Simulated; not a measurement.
# As2Rh2La2, LDA: a self-consistent calculation at fixed positions

Program: an electronic-structure code (development build), plane waves with its own PAW datasets. The cell matches entry 1532308 of the Crystallography Open Database, at 1.045 times its volume per atom.

## Input

Lengths are in Å, energies in eV and positions fractional. Keys for the starting density, mixing and convergence are left out.

```yaml
crystal:
  lattice:
    - [0.0, 4.249377, 0.0]
    - [4.249377, 0.0, 0.0]
    - [2.124688, 2.124688, -7.58636]
  atoms:
    - { symbol: As, position: [0.0, 0.0, 0.0] }
    - { symbol: As, position: [0.75, 0.25, 0.5] }
    - { symbol: Rh, position: [0.16511, 0.16511, 0.66978] }
    - { symbol: Rh, position: [0.91511, 0.41511, 0.16978] }
    - { symbol: La, position: [0.5808, 0.5808, 0.8384] }
    - { symbol: La, position: [0.3308, 0.8308, 0.3384] }
kpoints:
  mp_grid: { grid: [5, 5, 3], shift: [0.0, 0.0, 0.5] }
magnetization:
  spin_polarized: false
scf:
  occupations: { method: fermi_dirac }
  lower_state_search: "off"
hamiltonian:
  pseudopotentials: { kind: paw }
  xc: lda
basis:
  ecutwfc: 420
```

## Result

- Free energy: -34263.4916 eV per cell, -5710.5819 eV per atom (its zero depends on the PAW datasets)
- Energy extrapolated to zero smearing: -34263.4303 eV per cell
- Valence electrons: 86
- k-points at the start of the run: 24
- Spin: not polarised

Electrons near each atom are the smooth valence density's integral over a sphere (radii in Å: As 1.40, Rh 1.40, La 1.40). The spheres may overlap, only waves up to 11 Å⁻¹ are summed, and the values aren't ionic charges.

| Atom | Electrons |
|---|---|
| As 1 | 14.31 |
| As 2 | 14.31 |
| Rh 3 | 16.36 |
| Rh 4 | 16.36 |
| La 5 | 8.17 |
| La 6 | 8.17 |

Long-wave Fourier components of the smooth valence density, as its integral over the cell times exp(-iG·r), in electrons:

| h k l | d, Å | Re | Im |
|---|---|---|---|
| 0 1 0 | 4.092 | 4.90 | -21.7 |
| 0 1 1 | 4.092 | 4.90 | 21.7 |
| 1 0 1 | 4.092 | 21.7 | -4.90 |
| 1 0 0 | 4.092 | 21.7 | 4.90 |
| 0 0 2 | 3.793 | 4.55 | -11.4 |
| 0 1 2 | 3.253 | -5.27 | -3.11 |
| 0 1 -1 | 3.253 | -5.27 | 3.11 |
| 1 0 2 | 3.253 | 3.11 | -5.27 |
| 1 0 -1 | 3.253 | 3.11 | 5.27 |
| 1 1 0 | 2.794 | 13.1 | -23.5 |
| 1 1 2 | 2.794 | 13.1 | 23.5 |
| 1 -1 1 | 2.794 | 13.1 | 23.5 |
| 1 -1 -1 | 2.794 | 13.1 | -23.5 |
| 0 1 3 | 2.470 | 24.3 | 5.60 |

This state isn't known to be the ground state.
